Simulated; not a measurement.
# Bi4Th2, PBE: a self-consistent calculation at fixed positions

Program: an electronic-structure code (development build), plane waves with its own PAW datasets. The cell is strained, with displaced atoms. It was generated, and needn't be a real material.

## Input

Lengths are in Å, energies in eV and positions fractional. Keys for the starting density, mixing and convergence are left out.

```yaml
crystal:
  lattice:
    - [4.414707, 0.014211, 0.061462]
    - [0.014211, 4.545256, 0.04971]
    - [0.127221, 0.102894, 9.54813]
  atoms:
    - { symbol: Bi, position: [0.004428, 0.01271, 0.991186] }
    - { symbol: Bi, position: [0.532888, 0.492846, 0.003333] }
    - { symbol: Bi, position: [0.441552, 0.012619, 0.623111] }
    - { symbol: Bi, position: [0.015217, 0.545855, 0.368236] }
    - { symbol: Th, position: [0.505931, 0.983803, 0.266675] }
    - { symbol: Th, position: [0.002665, 0.49216, 0.71748] }
kpoints:
  mp_grid: { grid: [4, 4, 2], shift: [0.0, 0.5, 0.5] }
magnetization:
  spin_polarized: false
scf:
  occupations: { method: fermi_dirac }
  lower_state_search: "off"
hamiltonian:
  pseudopotentials: { kind: paw }
  xc: pbe
basis:
  ecutwfc: 420
```

## Result

- Free energy: -76056.2124 eV per cell, -12676.0354 eV per atom (its zero depends on the PAW datasets)
- Energy extrapolated to zero smearing: -76056.1744 eV per cell
- Valence electrons: 84
- k-points at the start of the run: 16
- Spin: not polarised

Electrons near each atom are the smooth valence density's integral over a sphere (radii in Å: Bi 1.40, Th 1.40). The spheres may overlap, only waves up to 11 Å⁻¹ are summed, and the values aren't ionic charges.

| Atom | Electrons |
|---|---|
| Bi 1 | 12.94 |
| Bi 2 | 12.94 |
| Bi 3 | 13.02 |
| Bi 4 | 13.02 |
| Th 5 | 8.51 |
| Th 6 | 8.51 |

Long-wave Fourier components of the smooth valence density, as the integral over the cell of the density times exp(-iG·r), in electrons:

| h k l | d, Å | Re | Im |
|---|---|---|---|
| 0 0 1 | 9.544 | 5.13 | -0.22 |
| 0 0 2 | 4.772 | 7.98 | -0.65 |
| 0 1 0 | 4.544 | 0.37 | 1.28 |
| 1 0 0 | 4.413 | 0.90 | -2.92 |
| 0 1 1 | 4.138 | 3.71 | 0.47 |
| 0 1 -1 | 4.069 | -3.83 | -5.98 |
| 1 0 1 | 4.048 | 1.80 | 3.62 |
| 1 0 -1 | 3.965 | -2.68 | 6.73 |
| 0 1 2 | 3.327 | -2.74 | -14.7 |
| 1 0 2 | 3.285 | -2.83 | 16.9 |
| 0 1 -2 | 3.256 | 3.86 | 11.4 |
| 1 0 -2 | 3.197 | 1.71 | -13.6 |
| 0 0 3 | 3.181 | 32.7 | 2.43 |
| 1 1 0 | 3.175 | -7.55 | -1.92 |

This state isn't known to be the ground state.
